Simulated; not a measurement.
# La2F2O2, PBE: a self-consistent calculation at fixed positions

Program: an electronic-structure code (development build), plane waves with its own PAW datasets. The cell matches entry 7037054 of the Crystallography Open Database, at 1.033 times its volume per atom.

## Input

Lengths are in Å, energies in eV and positions fractional. Keys for the starting density, mixing and convergence are left out.

```yaml
crystal:
  lattice:
    - [2.048514, 3.54813, 0.0]
    - [-2.048514, 3.54813, 0.0]
    - [0.0, -2.36542, 6.813218]
  atoms:
    - { symbol: La, position: [0.24216, 0.24216, 0.72648] }
    - { symbol: La, position: [0.75784, 0.75784, 0.27352] }
    - { symbol: F, position: [0.36998, 0.36998, 0.10994] }
    - { symbol: F, position: [0.63002, 0.63002, 0.89006] }
    - { symbol: O, position: [0.12227, 0.12227, 0.36681] }
    - { symbol: O, position: [0.87773, 0.87773, 0.63319] }
kpoints:
  mp_grid: { grid: [5, 5, 3], shift: [0.5, 0.5, 0.0] }
magnetization:
  spin_polarized: false
scf:
  occupations: { method: fermi_dirac }
  lower_state_search: "off"
hamiltonian:
  pseudopotentials: { kind: paw }
  xc: pbe
basis:
  ecutwfc: 420
```

## Result

- Free energy: -15264.3436 eV per cell, -2544.0573 eV per atom (its zero depends on the PAW datasets)
- Energy extrapolated to zero smearing: -15264.3436 eV per cell
- Valence electrons: 48
- k-points at the start of the run: 24
- Spin: not polarised

Electrons near each atom are the smooth valence density's integral over a sphere (radii in Å: La 1.40, F 0.96, O 0.95). The spheres may overlap, only waves up to 11 Å⁻¹ are summed, and the values aren't ionic charges.

| Atom | Electrons |
|---|---|
| La 1 | 8.19 |
| La 2 | 8.19 |
| F 3 | 6.71 |
| F 4 | 6.71 |
| O 5 | 5.67 |
| O 6 | 5.67 |

Long-wave Fourier components of the smooth valence density, as its integral over the cell times exp(-iG·r), in electrons:

| h k l | d, Å | Re | Im |
|---|---|---|---|
| 0 0 1 | 6.813 | 0.02 | 0.00 |
| 0 1 0 | 3.496 | -0.35 | 0.00 |
| 1 0 0 | 3.496 | -0.35 | 0.00 |
| 1 1 -1 | 3.496 | -0.35 | 0.00 |
| 0 0 2 | 3.407 | -8.25 | 0.00 |
| 0 1 -1 | 3.352 | -10.0 | 0.00 |
| 1 0 -1 | 3.352 | -10.0 | 0.00 |
| 1 1 0 | 3.352 | -10.0 | 0.00 |
| 0 1 1 | 2.914 | -12.2 | 0.00 |
| 1 0 1 | 2.914 | -12.2 | 0.00 |
| 1 1 -2 | 2.914 | -12.2 | 0.00 |
| 0 1 -2 | 2.680 | 1.23 | 0.00 |
| 1 0 -2 | 2.680 | 1.23 | 0.00 |
| 1 1 1 | 2.680 | 1.23 | 0.00 |

This state isn't known to be the ground state.
